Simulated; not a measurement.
# Au2K2SeTe, r2SCAN0: a self-consistent calculation at fixed positions

Program: an electronic-structure code (development build), plane waves with its own PAW datasets. The cell is a crystal's, with a point defect. It was generated, and needn't be a real material.

## Input

Lengths are in Å, energies in eV and positions fractional. Keys for the starting density, mixing and convergence are left out.

```yaml
crystal:
  lattice:
    - [2.248263, 3.918661, 0.018267]
    - [-2.262731, 3.927014, 0.004184]
    - [0.029536, 0.027184, 9.354593]
  atoms:
    - { symbol: Au, position: [0.334188, 0.344789, 0.257588] }
    - { symbol: Au, position: [0.643406, 0.668908, 0.740776] }
    - { symbol: K, position: [0.982802, 0.968571, 0.00277] }
    - { symbol: K, position: [0.975419, 0.008028, 0.488847] }
    - { symbol: Se, position: [0.336009, 0.312021, 0.765782] }
    - { symbol: Te, position: [0.654358, 0.674115, 0.242326] }
kpoints:
  mp_grid: { grid: [3, 3, 1], shift: [0, 0, 0] }
magnetization:
  spin_polarized: false
scf:
  occupations: { method: fermi_dirac }
hamiltonian:
  pseudopotentials: { kind: paw }
  xc: r2scan0
total_charge: -2
basis:
  ecutwfc: 500
```

## Result

The hybrid ran on the mesh above. Its free energy and density were then corrected to a 5×5×2 mesh, by adding the change that an r2SCAN run showed between the two meshes.

- Free energy: -41860.9686 eV per cell, -6976.8281 eV per atom (its zero depends on the PAW datasets)
- Valence electrons: 90
- k-points at the start of the run: 5
- Spin: not polarised

Electrons near each atom are the smooth valence density's integral over a sphere (radii in Å: Au 1.40, K 1.40, Se 1.40, Te 1.40). The spheres may overlap, only waves up to 11 Å⁻¹ are summed, and the values aren't ionic charges.

| Atom | Electrons |
|---|---|
| Au 1 | 18.21 |
| Au 2 | 18.05 |
| K 3 | 7.93 |
| K 4 | 7.93 |
| Se 5 | 15.20 |
| Te 6 | 14.45 |

Long-wave Fourier components of the smooth valence density, as its integral over the cell times exp(-iG·r), in electrons:

| h k l | d, Å | Re | Im |
|---|---|---|---|
| 0 0 1 | 9.354 | 0.32 | -0.45 |
| 0 0 2 | 4.677 | -43.1 | 1.84 |
| 1 1 0 | 3.923 | -12.7 | 2.22 |
| 0 1 0 | 3.917 | -12.9 | 0.01 |
| 1 0 0 | 3.904 | -16.9 | -0.93 |
| 1 1 1 | 3.625 | 4.98 | -0.08 |
| 0 1 -1 | 3.616 | 2.17 | -0.26 |
| 1 0 1 | 3.614 | -2.98 | -3.08 |
| 1 1 -1 | 3.610 | -6.18 | 3.71 |
| 0 1 1 | 3.610 | -2.21 | 1.51 |
| 1 0 -1 | 3.592 | 2.86 | 1.22 |
| 0 0 3 | 3.118 | -0.72 | -2.52 |
| 1 1 2 | 3.014 | 25.2 | 1.68 |
| 1 0 2 | 3.010 | 38.5 | 3.88 |

This state isn't known to be the ground state.
